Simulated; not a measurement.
# Ru2Hg2, PBE: a self-consistent calculation at fixed positions

Program: an electronic-structure code (development build), plane waves with its own PAW datasets. The cell is a known structure type with other elements put in, at an estimated volume. It was generated, and needn't be a real material.

## Input

Lengths are in Å, energies in eV and positions fractional. Keys for the starting density, mixing and convergence are left out.

```yaml
crystal:
  lattice:
    - [4.303683, 0.0, 0.0]
    - [0.0, 4.303683, 0.0]
    - [0.0, 0.0, 3.202267]
  atoms:
    - { symbol: Ru, position: [0.0, 0.5, 0.5] }
    - { symbol: Ru, position: [0.5, 0.0, 0.5] }
    - { symbol: Hg, position: [0.0, 0.0, 0.0] }
    - { symbol: Hg, position: [0.5, 0.5, 0.0] }
kpoints:
  mp_grid: { grid: [4, 4, 6], shift: [0.0, 0.0, 0.0] }
magnetization:
  spin_polarized: false
scf:
  occupations: { method: methfessel_paxton, width: 0.0564 }
  lower_state_search: "off"
hamiltonian:
  pseudopotentials: { kind: paw }
  xc: pbe
basis:
  ecutwfc: 420
```

## Result

- Free energy: -39380.5285 eV per cell, -9845.1321 eV per atom (its zero depends on the PAW datasets)
- Energy extrapolated to zero smearing: -39380.5278 eV per cell
- Valence electrons: 72
- k-points at the start of the run: 24
- Spin: not polarised

Electrons near each atom are the smooth valence density's integral over a sphere (radii in Å: Ru 1.40, Hg 1.40). The spheres may overlap, only waves up to 11 Å⁻¹ are summed, and the values aren't ionic charges.

| Atom | Electrons |
|---|---|
| Ru 1 | 15.30 |
| Ru 2 | 15.30 |
| Hg 3 | 19.07 |
| Hg 4 | 19.07 |

Long-wave Fourier components of the smooth valence density, as its integral over the cell times exp(-iG·r), in electrons:

| h k l | d, Å | Re | Im |
|---|---|---|---|
| 0 0 1 | 3.202 | 5.78 | 0.00 |
| 1 1 0 | 3.043 | 5.63 | 0.00 |
| 1 -1 0 | 3.043 | 5.63 | 0.00 |
| 1 1 1 | 2.206 | 31.3 | 0.00 |
| 1 1 -1 | 2.206 | 31.3 | 0.00 |
| 1 -1 1 | 2.206 | 31.3 | 0.00 |
| 1 -1 -1 | 2.206 | 31.3 | 0.00 |
| 0 2 0 | 2.152 | 30.2 | 0.00 |
| 2 0 0 | 2.152 | 30.2 | 0.00 |
| 0 2 1 | 1.786 | 3.26 | 0.00 |
| 0 2 -1 | 1.786 | 3.26 | 0.00 |
| 2 0 1 | 1.786 | 3.26 | 0.00 |
| 2 0 -1 | 1.786 | 3.26 | 0.00 |
| 0 0 2 | 1.601 | 17.5 | 0.00 |

This state isn't known to be the ground state.
